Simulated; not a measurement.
# C2Al6N2, PBE: a self-consistent calculation at fixed positions

Program: an electronic-structure code (development build), plane waves with its own PAW datasets. The cell is a crystal's, with a point defect. It was generated, and needn't be a real material.

## Input

Lengths are in Å, energies in eV and positions fractional. Keys for the starting density, mixing and convergence are left out.

```yaml
crystal:
  lattice:
    - [1.755759, 2.686547, 0.002314]
    - [-1.616029, 2.605874, 0.001273]
    - [-0.042299, -1.75563, 12.795556]
  atoms:
    - { symbol: C, position: [0.002413, 0.917743, 0.002924] }
    - { symbol: Al, position: [0.859008, 0.816734, 0.421217] }
    - { symbol: Al, position: [0.14478, 0.240611, 0.574743] }
    - { symbol: Al, position: [0.685336, 0.759006, 0.071918] }
    - { symbol: Al, position: [0.308728, 0.326217, 0.927476] }
    - { symbol: C, position: [0.175557, 0.1219, 0.403589] }
    - { symbol: Al, position: [0.065984, 0.106564, 0.24082] }
    - { symbol: Al, position: [0.947658, 0.95541, 0.757271] }
    - { symbol: "N", position: [0.727941, 0.764585, 0.215402] }
    - { symbol: "N", position: [0.242305, 0.283212, 0.775887] }
kpoints:
  mp_grid: { grid: [6, 6, 2], shift: [0.5, 0.5, 0.0] }
magnetization:
  spin_polarized: false
scf:
  occupations: { method: fermi_dirac }
hamiltonian:
  pseudopotentials: { kind: paw }
  xc: pbe
basis:
  ecutwfc: 420
```

## Result

- Free energy: -4494.0354 eV per cell, -449.4035 eV per atom (its zero depends on the PAW datasets)
- Energy extrapolated to zero smearing: -4494.0019 eV per cell
- Valence electrons: 36
- k-points at the start of the run: 36
- Spin: not polarised

Electrons near each atom are the smooth valence density's integral over a sphere (radii in Å: C 1.06, Al 1.40, N 1.02). The spheres may overlap, only waves up to 11 Å⁻¹ are summed, and the values aren't ionic charges.

| Atom | Electrons |
|---|---|
| C 1 | 4.16 |
| Al 2 | 3.47 |
| Al 3 | 2.11 |
| Al 4 | 3.60 |
| Al 5 | 3.03 |
| C 6 | 4.22 |
| Al 7 | 3.34 |
| Al 8 | 3.45 |
| N 9 | 5.20 |
| N 10 | 5.19 |

Long-wave Fourier components of the smooth valence density, as its integral over the cell times exp(-iG·r), in electrons:

| h k l | d, Å | Re | Im |
|---|---|---|---|
| 0 0 1 | 12.797 | 2.83 | -2.30 |
| 0 0 2 | 6.398 | -2.73 | 2.85 |
| 0 0 3 | 4.266 | -0.58 | -3.71 |
| 0 0 4 | 3.199 | 6.20 | 2.18 |
| 1 0 0 | 2.900 | 4.32 | -2.24 |
| 1 0 -1 | 2.875 | -5.06 | 2.03 |
| 1 0 1 | 2.784 | 6.34 | 1.79 |
| 0 1 0 | 2.771 | 3.90 | -0.38 |
| 0 1 -1 | 2.750 | -5.42 | 4.80 |
| 1 0 -2 | 2.718 | -2.05 | -1.76 |
| 0 1 1 | 2.669 | 5.85 | 0.57 |
| 1 1 -1 | 2.637 | 3.00 | 2.42 |
| 1 1 0 | 2.619 | -5.21 | -0.56 |
| 0 1 -2 | 2.612 | -1.48 | -0.25 |

This state isn't known to be the ground state.
